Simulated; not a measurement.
# AuCrCo2, a composed functional: a self-consistent calculation at fixed positions

Program: an electronic-structure code (development build), plane waves with its own PAW datasets. The cell is a known structure type with other elements put in, at an estimated volume. It was generated, and needn't be a real material.

## Input

Lengths are in Å, energies in eV and positions fractional. Keys for the starting density, mixing and convergence are left out.

```yaml
crystal:
  lattice:
    - [1.568135, 2.716089, 0.0]
    - [-1.568135, 2.716089, 0.0]
    - [-1.568135, 0.90536, 6.443416]
  atoms:
    - { symbol: Au, position: [0.8327, 0.3346, 0.4982] }
    - { symbol: Cr, position: [0.3333, 0.3334, 0.9999] }
    - { symbol: Co, position: [0.9403, 0.1194, 0.821] }
    - { symbol: Co, position: [0.7253, 0.5494, 0.176] }
kpoints:
  mp_grid: { grid: [4, 4, 2], shift: [0, 0, 0] }
magnetization:
  spin_polarized: false
scf:
  occupations: { method: fermi_dirac, width: 0.0582 }
hamiltonian:
  pseudopotentials: { kind: paw }
  xc: { exchange: pbe, correlation: pbe, exx: { coeff: 0.216 } }
basis:
  ecutwfc: 420
```

## Result

The hybrid ran on the mesh above. Its free energy and density were then corrected to a 7×7×3 mesh, by adding the change that a PBE run showed between the two meshes.

- Free energy: -26766.7190 eV per cell, -6691.6798 eV per atom (its zero depends on the PAW datasets)
- Valence electrons: 67
- k-points at the start of the run: 14
- Spin: not polarised

Electrons near each atom are the smooth valence density's integral over a sphere (radii in Å: Au 1.40, Cr 1.40, Co 1.39). The spheres may overlap, only waves up to 11 Å⁻¹ are summed, and the values aren't ionic charges.

| Atom | Electrons |
|---|---|
| Au 1 | 18.38 |
| Cr 2 | 14.65 |
| Co 3 | 17.81 |
| Co 4 | 17.85 |

Long-wave Fourier components of the smooth valence density, as its integral over the cell times exp(-iG·r), in electrons:

| h k l | d, Å | Re | Im |
|---|---|---|---|
| 0 0 1 | 6.443 | 9.61 | -0.05 |
| 0 0 2 | 3.222 | 6.28 | -0.01 |
| 0 1 1 | 2.690 | 10.2 | 17.8 |
| 1 1 0 | 2.690 | 10.1 | -17.8 |
| 1 0 0 | 2.690 | 10.1 | 17.8 |
| 0 1 0 | 2.615 | -12.0 | -20.5 |
| 1 0 -1 | 2.615 | -11.9 | -20.5 |
| 1 1 1 | 2.615 | -11.9 | 20.5 |
| 1 1 -1 | 2.368 | 1.45 | -2.73 |
| 1 0 1 | 2.368 | 1.45 | 2.73 |
| 0 1 2 | 2.368 | 1.46 | 2.74 |
| 0 1 -1 | 2.222 | -9.81 | -16.6 |
| 1 0 -2 | 2.222 | -9.79 | -16.6 |
| 1 1 2 | 2.222 | -9.79 | 16.6 |

This state isn't known to be the ground state.
